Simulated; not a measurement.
# B3N6NaSr4, r2SCAN: a self-consistent calculation at fixed positions

Program: an electronic-structure code (development build), plane waves with its own PAW datasets. The cell is strained, with displaced atoms. It was generated, and needn't be a real material.

## Input

Lengths are in Å, energies in eV and positions fractional. Keys for the starting density, mixing and convergence are left out.

```yaml
crystal:
  lattice:
    - [-3.843486, 3.749791, 3.72945]
    - [3.810419, -3.751055, 3.697648]
    - [3.749993, 3.657562, -3.730715]
  atoms:
    - { symbol: B, position: [0.000694, 0.493469, 0.500969] }
    - { symbol: B, position: [0.498344, 0.999969, 0.495543] }
    - { symbol: B, position: [0.509462, 0.500561, 0.996302] }
    - { symbol: "N", position: [0.009196, 0.326714, 0.330248] }
    - { symbol: "N", position: [0.323739, 0.997459, 0.325506] }
    - { symbol: "N", position: [0.009093, 0.680837, 0.680556] }
    - { symbol: "N", position: [0.679983, 0.004931, 0.686099] }
    - { symbol: "N", position: [0.325157, 0.318117, 0.994945] }
    - { symbol: "N", position: [0.673834, 0.675761, 0.992416] }
    - { symbol: Na, position: [0.001841, 0.999072, 0.001567] }
    - { symbol: Sr, position: [0.499111, 0.497691, 0.49974] }
    - { symbol: Sr, position: [0.508504, 0.997776, 0.000902] }
    - { symbol: Sr, position: [0.99815, 0.002753, 0.489796] }
    - { symbol: Sr, position: [0.005298, 0.50391, 0.996349] }
kpoints:
  mp_grid: { grid: [4, 4, 4], shift: [0.0, 0.0, 0.5] }
magnetization:
  spin_polarized: false
scf:
  occupations: { method: gaussian, width: 0.2742 }
  lower_state_search: "off"
hamiltonian:
  pseudopotentials: { kind: paw }
  xc: r2scan
basis:
  ecutwfc: 500
```

## Result

- Free energy: -18504.7686 eV per cell, -1321.7692 eV per atom (its zero depends on the PAW datasets)
- Energy extrapolated to zero smearing: -18504.7686 eV per cell
- Valence electrons: 88
- k-points at the start of the run: 32
- Spin: not polarised

Electrons near each atom are the smooth valence density's integral over a sphere (radii in Å: B 1.15, N 1.02, Na 1.40, Sr 1.40). The spheres may overlap, only waves up to 11 Å⁻¹ are summed, and the values aren't ionic charges.

| Atom | Electrons |
|---|---|
| B 1 | 4.50 |
| B 2 | 4.66 |
| B 3 | 4.63 |
| N 4 | 5.18 |
| N 5 | 5.23 |
| N 6 | 5.10 |
| N 7 | 5.10 |
| N 8 | 5.09 |
| N 9 | 5.22 |
| Na 10 | 8.57 |
| Sr 11 | 8.08 |
| Sr 12 | 8.08 |
| Sr 13 | 8.08 |
| Sr 14 | 8.07 |

Long-wave Fourier components of the smooth valence density, as its integral over the cell times exp(-iG·r), in electrons:

| h k l | d, Å | Re | Im |
|---|---|---|---|
| 1 -1 0 | 5.357 | 6.77 | 0.53 |
| 1 0 -1 | 5.321 | 6.73 | 0.95 |
| 0 1 0 | 5.274 | 6.99 | -0.04 |
| 0 1 -1 | 5.245 | 7.05 | 1.56 |
| 1 0 0 | 5.243 | 6.78 | -0.31 |
| 0 0 1 | 5.225 | 6.96 | 0.27 |
| 1 -1 -1 | 3.779 | 0.54 | 0.34 |
| 1 1 -1 | 3.713 | 0.53 | 0.74 |
| 1 -1 1 | 3.703 | 0.52 | -0.59 |
| 2 -1 -1 | 3.101 | -6.04 | 0.20 |
| 1 -2 0 | 3.083 | -5.61 | 0.68 |
| 2 -1 0 | 3.064 | -5.78 | 0.35 |
| 2 0 -1 | 3.060 | -5.53 | -0.67 |
| 1 -2 1 | 3.056 | -4.95 | 0.22 |

This state isn't known to be the ground state.
